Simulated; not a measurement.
# Mg2Sb2Te2, a composed functional: a self-consistent calculation at fixed positions

Program: an electronic-structure code (development build), plane waves with its own PAW datasets. The cell is a known structure type with other elements put in, at an estimated volume. It was generated, and needn't be a real material.

## Input

Lengths are in Å, energies in eV and positions fractional. Keys for the starting density, mixing and convergence are left out.

```yaml
crystal:
  lattice:
    - [3.853213, 0.0, 0.0]
    - [0.0, 3.853213, 0.0]
    - [0.0, 0.0, 10.215738]
  atoms:
    - { symbol: Mg, position: [0.0, 0.5, 0.217] }
    - { symbol: Mg, position: [0.5, 0.0, 0.783] }
    - { symbol: Sb, position: [0.0, 0.0, 0.0] }
    - { symbol: Sb, position: [0.5, 0.5, 0.0] }
    - { symbol: Te, position: [0.0, 0.5, 0.645] }
    - { symbol: Te, position: [0.5, 0.0, 0.355] }
kpoints:
  mp_grid: { grid: [3, 3, 1], shift: [0, 0, 0] }
magnetization:
  spin_polarized: false
scf:
  occupations: { method: fermi_dirac }
hamiltonian:
  pseudopotentials: { kind: paw }
  xc: { preset: r2scan0, exx: 0.126 }
basis:
  ecutwfc: 500
```

## Result

The hybrid ran on the mesh above. Its free energy and density were then corrected to a 5×5×2 mesh, by adding the change that an r2SCAN run showed between the two meshes.

- Free energy: -30839.9975 eV per cell, -5139.9996 eV per atom (its zero depends on the PAW datasets)
- Valence electrons: 82
- k-points at the start of the run: 3
- Spin: not polarised

Electrons near each atom are the smooth valence density's integral over a sphere (radii in Å: Mg 1.40, Sb 1.40, Te 1.40). The spheres may overlap, only waves up to 11 Å⁻¹ are summed, and the values aren't ionic charges.

| Atom | Electrons |
|---|---|
| Mg 1 | 8.84 |
| Mg 2 | 8.84 |
| Sb 3 | 13.46 |
| Sb 4 | 13.46 |
| Te 5 | 14.04 |
| Te 6 | 14.04 |

Long-wave Fourier components of the smooth valence density, as its integral over the cell times exp(-iG·r), in electrons:

| h k l | d, Å | Re | Im |
|---|---|---|---|
| 0 0 1 | 10.216 | 13.6 | 0.00 |
| 0 0 2 | 5.108 | 2.24 | 0.00 |
| 0 1 1 | 3.605 | 0.00 | -2.41 |
| 0 1 -1 | 3.605 | 0.00 | 2.41 |
| 1 0 1 | 3.605 | 0.00 | 2.41 |
| 1 0 -1 | 3.605 | 0.00 | -2.41 |
| 0 0 3 | 3.405 | 29.7 | 0.00 |
| 0 1 2 | 3.076 | 0.00 | 24.3 |
| 0 1 -2 | 3.076 | 0.00 | -24.3 |
| 1 0 2 | 3.076 | 0.00 | -24.3 |
| 1 0 -2 | 3.076 | 0.00 | 24.3 |
| 1 1 0 | 2.725 | -14.2 | 0.00 |
| 1 -1 0 | 2.725 | -14.2 | 0.00 |
| 1 1 1 | 2.633 | 23.2 | 0.00 |

This state isn't known to be the ground state.
